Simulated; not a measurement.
# Pt2Re2Sr, PBE +U: a self-consistent calculation at fixed positions

Program: an electronic-structure code (development build), plane waves with its own PAW datasets. The cell is a known structure type with other elements put in, at an estimated volume. It was generated, and needn't be a real material.

## Input

Lengths are in Å, energies in eV and positions fractional. Keys for the starting density, mixing and convergence are left out.

```yaml
crystal:
  lattice:
    - [0.0, 4.118326, 0.0]
    - [4.118326, 0.0, 0.0]
    - [2.059163, 2.059163, -4.718936]
  atoms:
    - { symbol: Pt, position: [0.386, 0.386, 0.228] }
    - { symbol: Pt, position: [0.614, 0.614, 0.772] }
    - { symbol: Re, position: [0.75, 0.25, 0.5], spin: 2, spin_axis: [-0.65439, 0.56711, -0.50016] }
    - { symbol: Re, position: [0.25, 0.75, 0.5], spin: 2, spin_axis: [-0.17425, -0.0901, -0.98057] }
    - { symbol: Sr, position: [0.0, 0.0, 0.0] }
kpoints:
  mp_grid: { grid: [5, 5, 4], shift: [0.0, 0.0, 0.5] }
magnetization:
  noncollinear: true
  spin_orbit: false
scf:
  occupations: { method: fermi_dirac }
hamiltonian:
  pseudopotentials: { kind: paw }
  xc: pbe
  hubbard:
    projectors: all-electron-ortho-atomic
    sites: [{ species: Re, l: d, u_eff: 0.91 }]
basis:
  ecutwfc: 420
```

## Result

- Free energy: -50318.6155 eV per cell, -10063.7231 eV per atom (its zero depends on the PAW datasets)
- Energy extrapolated to zero smearing: -50318.5370 eV per cell
- Valence electrons: 76
- k-points at the start of the run: 100
- Spin: spinor wavefunctions, with every site's spin moment under 0.01 μB

Electrons near each atom are the smooth valence density's integral over a sphere (radii in Å: Pt 1.40, Re 1.40, Sr 1.40). The spheres may overlap, only waves up to 11 Å⁻¹ are summed, and the values aren't ionic charges.

| Atom | Electrons |
|---|---|
| Pt 1 | 18.12 |
| Pt 2 | 18.12 |
| Re 3 | 14.25 |
| Re 4 | 14.25 |
| Sr 5 | 8.40 |

Eigenvalues of the Hubbard occupation matrices (spin and orbital together):

- Re 3 5d: 0.55 0.55 0.63 0.63 0.63 0.63 0.68 0.68 0.69 0.69
- Re 4 5d: 0.55 0.55 0.63 0.63 0.63 0.63 0.68 0.68 0.69 0.69

Long-wave Fourier components of the smooth valence density, as its integral over the cell times exp(-iG·r), in electrons:

| h k l | d, Å | Re | Im |
|---|---|---|---|
| 0 0 1 | 4.719 | -12.1 | 0.00 |
| 0 1 0 | 3.775 | -13.5 | 0.00 |
| 0 1 1 | 3.775 | -13.5 | 0.00 |
| 1 0 0 | 3.775 | -13.5 | 0.00 |
| 1 0 1 | 3.775 | -13.5 | 0.00 |
| 1 1 1 | 2.912 | 9.45 | 0.00 |
| 1 -1 0 | 2.912 | 9.45 | 0.00 |
| 0 1 2 | 2.500 | 13.4 | 0.00 |
| 0 1 -1 | 2.500 | 13.4 | 0.00 |
| 1 0 2 | 2.500 | 13.4 | 0.00 |
| 1 0 -1 | 2.500 | 13.4 | 0.00 |
| 1 1 0 | 2.478 | 18.9 | 0.00 |
| 1 1 2 | 2.478 | 18.9 | 0.00 |
| 1 -1 1 | 2.478 | 18.9 | 0.00 |

This state isn't known to be the ground state.
